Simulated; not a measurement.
# Sb3, r2SCAN: a self-consistent calculation at fixed positions

Program: an electronic-structure code (development build), plane waves with its own PAW datasets. The cell is a crystal's, with a point defect. It was generated, and needn't be a real material.

## Input

Lengths are in Å, energies in eV and positions fractional. Keys for the starting density, mixing and convergence are left out.

```yaml
crystal:
  lattice:
    - [-3.241592, 3.366507, 3.349996]
    - [3.237951, -3.337338, 3.317185]
    - [3.250083, 3.345829, -3.320826]
  atoms:
    - { symbol: Sb, position: [0.960652, 0.460182, 0.47466] }
    - { symbol: Sb, position: [0.581656, 0.018486, 0.533953] }
    - { symbol: Sb, position: [0.562048, 0.561055, 0.016943] }
kpoints:
  mp_grid: { grid: [4, 4, 4], shift: [0.5, 0.0, 0.5] }
magnetization:
  spin_polarized: false
scf:
  occupations: { method: fermi_dirac }
  lower_state_search: "off"
hamiltonian:
  pseudopotentials: { kind: paw }
  xc: r2scan
basis:
  ecutwfc: 500
```

## Result

- Free energy: -19494.7672 eV per cell, -6498.2557 eV per atom (its zero depends on the PAW datasets)
- Energy extrapolated to zero smearing: -19494.6999 eV per cell
- Valence electrons: 45
- k-points at the start of the run: 32
- Spin: not polarised

Electrons near each atom are the smooth valence density's integral over a sphere (radii in Å: Sb 1.40). The spheres may overlap, only waves up to 11 Å⁻¹ are summed, and the values aren't ionic charges.

| Atom | Electrons |
|---|---|
| Sb 1 | 12.83 |
| Sb 2 | 12.86 |
| Sb 3 | 12.81 |

Long-wave Fourier components of the smooth valence density, as its integral over the cell times exp(-iG·r), in electrons:

| h k l | d, Å | Re | Im |
|---|---|---|---|
| 1 0 0 | 4.751 | -9.66 | 13.1 |
| 0 1 -1 | 4.710 | -11.2 | 3.14 |
| 0 0 1 | 4.671 | -11.3 | -0.65 |
| 1 -1 0 | 4.659 | -10.7 | 4.45 |
| 1 0 -1 | 4.652 | -11.6 | -1.23 |
| 0 1 0 | 4.647 | -10.4 | 0.11 |
| 1 -1 1 | 3.356 | 26.9 | -5.09 |
| 1 1 -1 | 3.333 | 25.2 | -6.58 |
| 1 -1 -1 | 3.244 | 27.7 | -2.28 |
| 1 0 1 | 2.731 | -8.47 | -4.74 |
| 2 -1 0 | 2.727 | -10.3 | -5.23 |
| 1 1 0 | 2.720 | -7.83 | -4.76 |
| 2 0 -1 | 2.720 | -6.82 | -1.83 |
| 0 1 -2 | 2.716 | -8.28 | 4.39 |

This state isn't known to be the ground state.
